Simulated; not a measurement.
# Ag2YIn, PBE with spin-orbit coupling: a self-consistent calculation at fixed positions

Program: an electronic-structure code (development build), plane waves with its own PAW datasets. The cell is strained, with displaced atoms. It was generated, and needn't be a real material.

## Input

Lengths are in Å, energies in eV and positions fractional. Keys for the starting density, mixing and convergence are left out.

```yaml
crystal:
  lattice:
    - [-0.071459, 3.597617, 3.465742]
    - [3.368429, 0.053502, 3.340781]
    - [3.474095, 3.578323, -0.052165]
  atoms:
    - { symbol: Ag, position: [0.259877, 0.230851, 0.222915] }
    - { symbol: Ag, position: [0.733435, 0.755688, 0.749384] }
    - { symbol: "Y", position: [0.494442, 0.504553, 0.515539] }
    - { symbol: In, position: [0.992599, 0.959054, 0.015877] }
kpoints:
  mp_grid: { grid: [5, 5, 5], shift: [0.0, 0.5, 0.0] }
magnetization:
  noncollinear: true
  spin_orbit: true
scf:
  occupations: { method: fermi_dirac }
hamiltonian:
  pseudopotentials: { kind: paw_fr }
  xc: pbe
basis:
  ecutwfc: 420
```

## Result

- Free energy: -24636.3290 eV per cell, -6159.0822 eV per atom (its zero depends on the PAW datasets)
- Energy extrapolated to zero smearing: -24636.3071 eV per cell
- Valence electrons: 62
- k-points at the start of the run: 63
- Spin: spinor wavefunctions, with every site's spin moment under 0.01 μB

Electrons near each atom are the smooth valence density's integral over a sphere (radii in Å: Ag 1.40, Y 1.40, In 1.40). The spheres may overlap, only waves up to 11 Å⁻¹ are summed, and the values aren't ionic charges.

| Atom | Electrons |
|---|---|
| Ag 1 | 18.15 |
| Ag 2 | 18.13 |
| Y 3 | 8.91 |
| In 4 | 11.49 |

Long-wave Fourier components of the smooth valence density, as the integral over the cell of the density times exp(-iG·r), in electrons:

| h k l | d, Å | Re | Im |
|---|---|---|---|
| 1 0 0 | 4.104 | -0.07 | 0.14 |
| 0 0 1 | 4.074 | 4.92 | -0.03 |
| 1 1 1 | 3.988 | -0.01 | 2.19 |
| 0 1 0 | 3.908 | 4.46 | 2.64 |
| 1 0 1 | 3.561 | -13.1 | -3.91 |
| 0 1 1 | 3.453 | -12.7 | -2.98 |
| 1 1 0 | 3.425 | -13.5 | 0.81 |
| 1 0 -1 | 2.497 | 31.5 | 0.04 |
| 2 1 1 | 2.495 | 31.4 | 5.00 |
| 1 1 2 | 2.492 | 30.9 | 4.89 |
| 1 -1 0 | 2.466 | 31.1 | -1.48 |
| 0 1 -1 | 2.443 | 30.7 | 1.46 |
| 1 2 1 | 2.372 | 28.8 | 6.04 |
| 2 0 1 | 2.150 | 3.44 | 0.26 |

This state isn't known to be the ground state.
